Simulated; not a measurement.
# Ba2Cr2S4, a composed functional: a self-consistent calculation at fixed positions

Program: an electronic-structure code (development build), plane waves with its own PAW datasets. The cell is strained, with displaced atoms. It was generated, and needn't be a real material.

## Input

Lengths are in Å, energies in eV and positions fractional. Keys for the starting density, mixing and convergence are left out.

```yaml
crystal:
  lattice:
    - [4.253858, -0.002763, 0.002756]
    - [-0.003109, 4.770932, 0.0067]
    - [0.006109, 0.013196, 9.403795]
  atoms:
    - { symbol: Ba, position: [0.256557, 0.723952, 0.328538] }
    - { symbol: Ba, position: [0.751476, 0.234794, 0.671315] }
    - { symbol: Cr, position: [0.78137, 0.24872, 0.099062] }
    - { symbol: Cr, position: [0.227847, 0.745954, 0.886351] }
    - { symbol: S, position: [0.748321, 0.755552, 0.046898] }
    - { symbol: S, position: [0.26284, 0.259292, 0.957501] }
    - { symbol: S, position: [0.784318, 0.252152, 0.352173] }
    - { symbol: S, position: [0.264273, 0.736103, 0.660359] }
kpoints:
  mp_grid: { grid: [4, 4, 2], shift: [0.0, 0.5, 0.5] }
magnetization:
  spin_polarized: false
scf:
  occupations: { method: methfessel_paxton, width: 0.1836 }
  lower_state_search: "off"
hamiltonian:
  pseudopotentials: { kind: paw }
  xc: { exchange: { rpbe: 0.36, rpw86: 0.64 }, correlation: lyp }
basis:
  ecutwfc: 420
```

## Result

- Free energy: -22419.1751 eV per cell, -2802.3969 eV per atom (its zero depends on the PAW datasets)
- Energy extrapolated to zero smearing: -22419.1723 eV per cell
- Valence electrons: 72
- k-points at the start of the run: 16
- Spin: not polarised

Electrons near each atom are the smooth valence density's integral over a sphere (radii in Å: Ba 1.40, Cr 1.40, S 1.32). The spheres may overlap, only waves up to 11 Å⁻¹ are summed, and the values aren't ionic charges.

| Atom | Electrons |
|---|---|
| Ba 1 | 7.37 |
| Ba 2 | 7.38 |
| Cr 3 | 13.27 |
| Cr 4 | 13.41 |
| S 5 | 5.41 |
| S 6 | 5.43 |
| S 7 | 5.44 |
| S 8 | 5.55 |

Long-wave Fourier components of the smooth valence density, as its integral over the cell times exp(-iG·r), in electrons:

| h k l | d, Å | Re | Im |
|---|---|---|---|
| 0 0 1 | 9.404 | 17.0 | 1.04 |
| 0 1 0 | 4.771 | -1.18 | -0.08 |
| 0 0 2 | 4.702 | 2.86 | 0.58 |
| 0 1 1 | 4.260 | -8.63 | 0.33 |
| 1 0 0 | 4.254 | 3.74 | -0.13 |
| 0 1 -1 | 4.250 | 8.96 | -0.98 |
| 1 0 1 | 3.878 | 14.9 | -0.76 |
| 1 0 -1 | 3.874 | -10.3 | 1.35 |
| 0 1 2 | 3.354 | -16.7 | -3.54 |
| 0 1 -2 | 3.344 | 17.0 | -1.19 |
| 1 -1 0 | 3.177 | -26.7 | 3.26 |
| 1 1 0 | 3.173 | 26.7 | 0.34 |
| 1 0 2 | 3.156 | 23.1 | 2.17 |
| 1 0 -2 | 3.152 | -21.9 | 1.96 |

This state isn't known to be the ground state.
